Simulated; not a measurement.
# Ba2O6Cr2, PBEsol: a self-consistent calculation at fixed positions

Program: an electronic-structure code (development build), plane waves with its own PAW datasets. The cell is a known structure type with other elements put in, at an estimated volume. It was generated, and needn't be a real material.

## Input

Lengths are in Å, energies in eV and positions fractional. Keys for the starting density, mixing and convergence are left out.

```yaml
crystal:
  lattice:
    - [5.60301135, 0.0, 0.0]
    - [-2.80150617, 4.85235183, 0.0]
    - [0.0, 0.0, 4.72920196]
  atoms:
    - { symbol: Ba, position: [0.3333, 0.6667, 0.75], spin: 0.0 }
    - { symbol: Ba, position: [0.6666, 0.3333, 0.25], spin: 0.0 }
    - { symbol: O, position: [0.158, 0.316, 0.25], spin: 0.0 }
    - { symbol: O, position: [0.842, 0.158, 0.75], spin: 0.0 }
    - { symbol: O, position: [0.684, 0.842, 0.25], spin: 0.0 }
    - { symbol: O, position: [0.842, 0.684, 0.75], spin: 0.0 }
    - { symbol: O, position: [0.158, 0.842, 0.25], spin: 0.0 }
    - { symbol: O, position: [0.316, 0.158, 0.75], spin: 0.0 }
    - { symbol: Cr, position: [0.0, 0.0, 0.0], spin: 3.0 }
    - { symbol: Cr, position: [0.0, 0.0, 0.5], spin: 3.0 }
kpoints:
  mp_grid: { grid: [4, 4, 4], shift: [0.0, 0.0, 0.5] }
magnetization:
  spin_polarized: true
scf:
  occupations: { method: fermi_dirac, width: 0.0677 }
hamiltonian:
  pseudopotentials: { kind: paw }
  xc: pbesol
basis:
  ecutwfc: 420
```

## Result

- Free energy: -21797.6898 eV per cell, -2179.7690 eV per atom (its zero depends on the PAW datasets)
- Energy extrapolated to zero smearing: -21797.6604 eV per cell
- Valence electrons: 84
- k-points at the start of the run: 14
- Spin: collinear
- Total spin moment of the cell: about 3.0 μB

Electrons near each atom are the smooth valence density's integral over a sphere (radii in Å: Ba 1.40, O 0.95, Cr 1.40). The spheres may overlap, only waves up to 11 Å⁻¹ are summed, and the values aren't ionic charges. The spin moments are the program's own, from other spheres that don't overlap.

| Atom | Electrons | Spin moment, μB |
|---|---|---|
| Ba 1 | 7.39 | 0.00 |
| Ba 2 | 7.39 | 0.00 |
| O 3 | 5.66 | -0.01 |
| O 4 | 5.66 | -0.01 |
| O 5 | 5.66 | -0.01 |
| O 6 | 5.66 | -0.01 |
| O 7 | 5.66 | -0.01 |
| O 8 | 5.66 | -0.01 |
| Cr 9 | 14.86 | 1.26 |
| Cr 10 | 14.86 | 1.26 |

Long-wave Fourier components of the smooth valence density, as its integral over the cell times exp(-iG·r), in electrons:

| h k l | d, Å | Re | Im |
|---|---|---|---|
| 0 1 0 | 4.852 | 24.4 | 0.00 |
| 1 0 0 | 4.852 | 24.4 | 0.00 |
| 1 -1 0 | 4.852 | 24.4 | 0.00 |
| 1 1 0 | 2.801 | 15.3 | 0.00 |
| 1 -2 0 | 2.801 | 15.3 | 0.00 |
| 2 -1 0 | 2.801 | 15.3 | 0.00 |
| 0 2 0 | 2.426 | 2.56 | 0.00 |
| 2 0 0 | 2.426 | 2.56 | 0.00 |
| 2 -2 0 | 2.426 | 2.56 | 0.00 |
| 0 0 2 | 2.365 | -10.7 | 0.00 |
| 0 2 1 | 2.159 | 19.3 | 0.00 |
| 0 2 -1 | 2.159 | -19.3 | 0.00 |
| 2 0 1 | 2.159 | -19.3 | 0.00 |
| 2 0 -1 | 2.159 | 19.3 | 0.00 |

This state isn't known to be the ground state.
